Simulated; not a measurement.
# TaSe2Sn, r2SCANh: a self-consistent calculation at fixed positions

Program: an electronic-structure code (development build), plane waves with its own PAW datasets. The cell is a known structure type with other elements put in, at an estimated volume. It was generated, and needn't be a real material.

## Input

Lengths are in Å, energies in eV and positions fractional. Keys for the starting density, mixing and convergence are left out.

```yaml
crystal:
  lattice:
    - [3.366669, 0.0, 0.0]
    - [-1.683335, 2.915624, 0.0]
    - [0.0, 0.0, 9.150686]
  atoms:
    - { symbol: Ta, position: [0.3333, 0.6667, 0.5] }
    - { symbol: Se, position: [0.0, 0.0, 0.31] }
    - { symbol: Se, position: [0.0, 0.0, 0.69] }
    - { symbol: Sn, position: [0.0, 0.0, 0.0] }
kpoints:
  mp_grid: { grid: [4, 4, 1], shift: [0, 0, 0] }
magnetization:
  spin_polarized: false
scf:
  occupations: { method: fermi_dirac }
hamiltonian:
  pseudopotentials: { kind: paw }
  xc: r2scanh
basis:
  ecutwfc: 500
```

## Result

The hybrid ran on the mesh above. Its free energy and density were then corrected to a 6×6×2 mesh, by adding the change that an r2SCAN run showed between the two meshes.

- Free energy: -26939.5400 eV per cell, -6734.8850 eV per atom (its zero depends on the PAW datasets)
- Valence electrons: 59
- k-points at the start of the run: 7
- Spin: not polarised

Electrons near each atom are the smooth valence density's integral over a sphere (radii in Å: Ta 1.40, Se 1.40, Sn 1.40). The spheres may overlap, only waves up to 11 Å⁻¹ are summed, and the values aren't ionic charges.

| Atom | Electrons |
|---|---|
| Ta 1 | 11.26 |
| Se 2 | 15.27 |
| Se 3 | 15.27 |
| Sn 4 | 12.07 |

Long-wave Fourier components of the smooth valence density, as the integral over the cell of the density times exp(-iG·r), in electrons:

| h k l | d, Å | Re | Im |
|---|---|---|---|
| 0 0 1 | 9.151 | -10.2 | 0.00 |
| 0 0 2 | 4.575 | 0.64 | 0.00 |
| 0 0 3 | 3.050 | 21.7 | 0.00 |
| 1 0 0 | 2.916 | 26.1 | -5.45 |
| 0 1 0 | 2.916 | 26.1 | 5.45 |
| 1 -1 0 | 2.916 | 26.1 | 5.45 |
| 1 0 1 | 2.778 | 2.90 | 5.09 |
| 1 0 -1 | 2.778 | 2.90 | 5.09 |
| 0 1 1 | 2.778 | 2.90 | -5.09 |
| 0 1 -1 | 2.778 | 2.90 | -5.09 |
| 1 -1 1 | 2.778 | 2.90 | -5.09 |
| 1 -1 -1 | 2.778 | 2.90 | -5.09 |
| 1 0 2 | 2.459 | -9.52 | -4.25 |
| 1 0 -2 | 2.459 | -9.52 | -4.25 |

This state isn't known to be the ground state.
